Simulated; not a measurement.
# Cl4Cd2F4, a composed functional: a self-consistent calculation at fixed positions

Program: an electronic-structure code (development build), plane waves with its own PAW datasets. The cell is a known structure type with other elements put in, then strained and with its atoms displaced. It was generated, and needn't be a real material.

## Input

Lengths are in Å, energies in eV and positions fractional. Keys for the starting density, mixing and convergence are left out.

```yaml
crystal:
  lattice:
    - [4.161608, 0.03067, -0.001246]
    - [2.022969, -7.841557, -0.009026]
    - [0.001936, -0.006926, -6.506992]
  atoms:
    - { symbol: Cl, position: [0.321335, 0.41241, 0.484091] }
    - { symbol: Cl, position: [0.690317, 0.60136, 0.997546] }
    - { symbol: Cl, position: [0.469618, 0.058755, 0.806279] }
    - { symbol: Cl, position: [0.430509, 0.942198, 0.274204] }
    - { symbol: Cd, position: [0.012415, 0.803197, 0.592129] }
    - { symbol: Cd, position: [0.904714, 0.181152, 0.0666] }
    - { symbol: F, position: [0.086739, 0.882714, 0.935785] }
    - { symbol: F, position: [0.962187, 0.150399, 0.490795] }
    - { symbol: F, position: [0.341722, 0.340971, 0.956196] }
    - { symbol: F, position: [0.713879, 0.599721, 0.474571] }
kpoints:
  mp_grid: { grid: [3, 1, 2], shift: [0, 0, 0] }
magnetization:
  spin_polarized: false
scf:
  occupations: { method: fermi_dirac }
hamiltonian:
  pseudopotentials: { kind: paw }
  xc: { exchange: pbesol, correlation: pbesol, exx: { coeff: 0.202 } }
basis:
  ecutwfc: 420
```

## Result

The hybrid ran on the mesh above. Its free energy and density were then corrected to a 5×3×3 mesh, by adding the change that a PBEsol run showed between the two meshes.

- Free energy: -23867.3518 eV per cell, -2386.7352 eV per atom (its zero depends on the PAW datasets)
- Valence electrons: 96
- k-points at the start of the run: 4
- Spin: not polarised

Electrons near each atom are the smooth valence density's integral over a sphere (radii in Å: Cl 1.28, Cd 1.40, F 0.96). The spheres may overlap, only waves up to 11 Å⁻¹ are summed, and the values aren't ionic charges.

| Atom | Electrons |
|---|---|
| Cl 1 | 5.77 |
| Cl 2 | 5.85 |
| Cl 3 | 5.97 |
| Cl 4 | 5.97 |
| Cd 5 | 18.21 |
| Cd 6 | 18.23 |
| F 7 | 6.60 |
| F 8 | 6.53 |
| F 9 | 6.55 |
| F 10 | 6.54 |

Long-wave Fourier components of the smooth valence density, as its integral over the cell times exp(-iG·r), in electrons:

| h k l | d, Å | Re | Im |
|---|---|---|---|
| 0 1 0 | 7.856 | 15.0 | -1.55 |
| 0 0 1 | 6.507 | 1.97 | 4.70 |
| 0 1 1 | 5.017 | -5.94 | -19.9 |
| 0 1 -1 | 5.006 | 16.7 | -23.6 |
| 1 0 0 | 4.037 | 22.3 | 3.86 |
| 1 1 0 | 4.008 | 15.8 | 1.01 |
| 0 2 0 | 3.928 | -13.6 | -2.70 |
| 1 0 1 | 3.431 | 1.45 | 5.25 |
| 1 0 -1 | 3.431 | -10.4 | -3.01 |
| 1 1 1 | 3.414 | -10.5 | -10.8 |
| 1 1 -1 | 3.411 | 22.0 | -8.64 |
| 0 2 1 | 3.366 | -9.46 | -8.02 |
| 0 2 -1 | 3.360 | 7.82 | -1.32 |
| 1 -1 0 | 3.282 | 14.4 | -5.96 |

This state isn't known to be the ground state.
